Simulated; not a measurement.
# F6AuZn, PBEsol with spin-orbit coupling: a self-consistent calculation at fixed positions

Program: an electronic-structure code (development build), plane waves with its own PAW datasets. The cell is a known structure type with other elements put in, at an estimated volume, with no exact symmetry. It was generated, and needn't be a real material.

## Input

Lengths are in Å, energies in eV and positions fractional. Keys for the starting density, mixing and convergence are left out.

```yaml
crystal:
  lattice:
    - [2.44778416, 4.43314844, 0.01140667]
    - [-2.41039243, 4.41156068, 0.04940865]
    - [-0.04749691, -2.91586739, 4.54540863]
  atoms:
    - { symbol: F, position: [0.276891, 0.587062, 0.757398] }
    - { symbol: F, position: [0.902383, 0.232597, 0.763606] }
    - { symbol: F, position: [0.580869, 0.879585, 0.746626] }
    - { symbol: F, position: [0.723685, 0.435547, 0.252672] }
    - { symbol: F, position: [0.105691, 0.761616, 0.220125] }
    - { symbol: F, position: [0.427445, 0.056775, 0.200413] }
    - { symbol: Au, position: [0.978019, 0.055433, 0.050387] }
    - { symbol: Zn, position: [0.52655, 0.495926, 0.545582] }
kpoints:
  mp_grid: { grid: [5, 5, 4], shift: [0.0, 0.0, 0.0] }
magnetization:
  noncollinear: true
  spin_orbit: true
scf:
  occupations: { method: fermi_dirac }
hamiltonian:
  pseudopotentials: { kind: paw_fr }
  xc: pbesol
basis:
  ecutwfc: 420
```

## Result

- Free energy: -21119.8353 eV per cell, -2639.9794 eV per atom (its zero depends on the PAW datasets)
- Energy extrapolated to zero smearing: -21119.7767 eV per cell
- Valence electrons: 73
- k-points at the start of the run: 51
- Spin: spinor wavefunctions, with every site's spin moment under 0.01 μB

Electrons near each atom are the smooth valence density's integral over a sphere (radii in Å: F 0.96, Au 1.40, Zn 1.40). The spheres may overlap, only waves up to 11 Å⁻¹ are summed, and the values aren't ionic charges.

| Atom | Electrons |
|---|---|
| F 1 | 6.67 |
| F 2 | 6.76 |
| F 3 | 6.68 |
| F 4 | 6.77 |
| F 5 | 6.81 |
| F 6 | 6.64 |
| Au 7 | 18.67 |
| Zn 8 | 12.19 |

Long-wave Fourier components of the smooth valence density, as its integral over the cell times exp(-iG·r), in electrons:

| h k l | d, Å | Re | Im |
|---|---|---|---|
| 0 0 1 | 4.565 | 8.28 | -1.27 |
| 1 1 -1 | 4.191 | 3.99 | 0.12 |
| 0 1 0 | 4.075 | 4.16 | -2.09 |
| 1 0 0 | 4.072 | 1.31 | 3.48 |
| 1 1 0 | 3.739 | 25.3 | -6.68 |
| 1 0 -1 | 3.637 | 21.1 | 5.13 |
| 0 1 -1 | 3.574 | 23.0 | 2.80 |
| 0 1 1 | 2.691 | 17.2 | -8.74 |
| 1 1 -2 | 2.689 | 11.6 | 7.10 |
| 1 0 1 | 2.663 | 16.2 | -6.57 |
| 2 1 -1 | 2.530 | 6.89 | 2.56 |
| 1 2 -1 | 2.510 | -2.07 | -1.63 |
| 1 -1 0 | 2.429 | 3.10 | 4.02 |
| 1 1 1 | 2.343 | 0.76 | -0.57 |

A later search on this cell and these settings reached a state 1.0 meV per atom lower, so the state above isn't the ground state.
